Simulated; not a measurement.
# F, a composed functional: a self-consistent calculation at fixed positions

Program: an electronic-structure code (development build), plane waves with its own PAW datasets. The system is an isolated atom, molecule or cluster in a periodic box.

## Input

Lengths are in Å, energies in eV and positions fractional. Keys for the starting density, mixing and convergence are left out.

```yaml
crystal:
  lattice:
    - [9.859997, 0.0, 0.0]
    - [0.0, 10.335143, 0.0]
    - [0.0, 0.0, 10.239973]
  atoms:
    - { symbol: F, position: [0.715969, 0.11214, 0.748491] }
kpoints:
  mp_grid: { grid: [1, 1, 1], shift: [0.0, 0.0, 0.0] }
magnetization:
  spin_polarized: false
scf:
  occupations: { method: cold, width: 0.0336 }
  lower_state_search: "off"
hamiltonian:
  pseudopotentials: { kind: paw }
  xc: { exchange: slater, correlation: lda }
basis:
  ecutwfc: 420
```

## Result

- Free energy: -788.5988 eV per cell, -788.5988 eV per atom (its zero depends on the PAW datasets)
- Energy extrapolated to zero smearing: -788.5959 eV per cell
- Valence electrons: 7
- k-points at the start of the run: 1
- Spin: not polarised

Electrons near each atom are the smooth valence density's integral over a sphere (radii in Å: F 0.96). The spheres may overlap, only waves up to 11 Å⁻¹ are summed, and the values aren't ionic charges.

| Atom | Electrons |
|---|---|
| F 1 | 6.23 |

Long-wave Fourier components of the smooth valence density, as its integral over the cell times exp(-iG·r), in electrons:

| h k l | d, Å | Re | Im |
|---|---|---|---|
| 0 1 0 | 10.335 | 5.19 | -4.42 |
| 0 0 1 | 10.240 | -0.06 | 6.82 |
| 1 0 0 | 9.860 | -1.44 | 6.65 |
| 0 1 1 | 7.274 | 4.25 | 5.10 |
| 0 1 -1 | 7.274 | -4.35 | -5.02 |
| 1 1 0 | 7.134 | 3.12 | 5.84 |
| 1 -1 0 | 7.134 | -5.27 | 4.03 |
| 1 0 1 | 7.103 | -6.46 | -1.47 |
| 1 0 -1 | 7.103 | 6.49 | 1.34 |
| 1 1 1 | 5.854 | -5.73 | 2.99 |
| 1 1 -1 | 5.854 | 5.67 | -3.10 |
| 1 -1 1 | 5.854 | -3.87 | -5.17 |
| 1 -1 -1 | 5.854 | 3.97 | 5.10 |
| 0 2 0 | 5.168 | 1.02 | -6.24 |

This state isn't known to be the ground state.
